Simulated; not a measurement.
# NiBr2, r2SCAN with spin-orbit coupling: a self-consistent calculation at fixed positions

Program: an electronic-structure code (development build), plane waves with its own PAW datasets. The cell is a known structure type with other elements put in, at an estimated volume. It was generated, and needn't be a real material.

## Input

Lengths are in Å, energies in eV and positions fractional. Keys for the starting density, mixing and convergence are left out.

```yaml
crystal:
  lattice:
    - [1.881551, 3.258939, 0.0]
    - [-1.881551, 3.258939, 0.0]
    - [0.0, -2.172626, 6.070695]
  atoms:
    - { symbol: Ni, position: [0.0, 0.0, 0.0] }
    - { symbol: Br, position: [0.58793, 0.58794, 0.7638] }
    - { symbol: Br, position: [0.41207, 0.41206, 0.2362] }
kpoints:
  mp_grid: { grid: [6, 6, 3], shift: [0.5, 0.5, 0.5] }
magnetization:
  noncollinear: true
  spin_orbit: true
scf:
  occupations: { method: fermi_dirac }
hamiltonian:
  pseudopotentials: { kind: paw_fr }
  xc: r2scan
basis:
  ecutwfc: 500
```

## Result

- Free energy: -11423.3578 eV per cell, -3807.7859 eV per atom (its zero depends on the PAW datasets)
- Energy extrapolated to zero smearing: -11423.2608 eV per cell
- Valence electrons: 32
- k-points at the start of the run: 33
- Spin: spinor wavefunctions, with every site's spin moment under 0.01 μB

Electrons near each atom are the smooth valence density's integral over a sphere (radii in Å: Ni 1.38, Br 1.40). The spheres may overlap, only waves up to 11 Å⁻¹ are summed, and the values aren't ionic charges.

| Atom | Electrons |
|---|---|
| Ni 1 | 17.20 |
| Br 2 | 6.06 |
| Br 3 | 6.06 |

Long-wave Fourier components of the smooth valence density, as its integral over the cell times exp(-iG·r), in electrons:

| h k l | d, Å | Re | Im |
|---|---|---|---|
| 0 0 1 | 6.071 | 17.5 | 0.00 |
| 0 1 0 | 3.208 | 8.53 | 0.00 |
| 1 0 0 | 3.208 | 8.53 | 0.00 |
| 1 1 -1 | 3.208 | 8.53 | 0.00 |
| 0 1 -1 | 3.068 | 16.3 | 0.00 |
| 1 0 -1 | 3.068 | 16.3 | 0.00 |
| 1 1 0 | 3.068 | 16.3 | 0.00 |
| 0 0 2 | 3.035 | 7.93 | 0.00 |
| 0 1 1 | 2.650 | 10.1 | 0.00 |
| 1 0 1 | 2.650 | 10.1 | 0.00 |
| 1 1 -2 | 2.650 | 10.1 | 0.00 |
| 0 1 -2 | 2.429 | 15.3 | 0.00 |
| 1 0 -2 | 2.429 | 15.3 | 0.00 |
| 1 1 1 | 2.429 | 15.3 | 0.00 |

A later search on this cell and these settings reached a state 376 meV per atom lower, so the state above isn't the ground state.
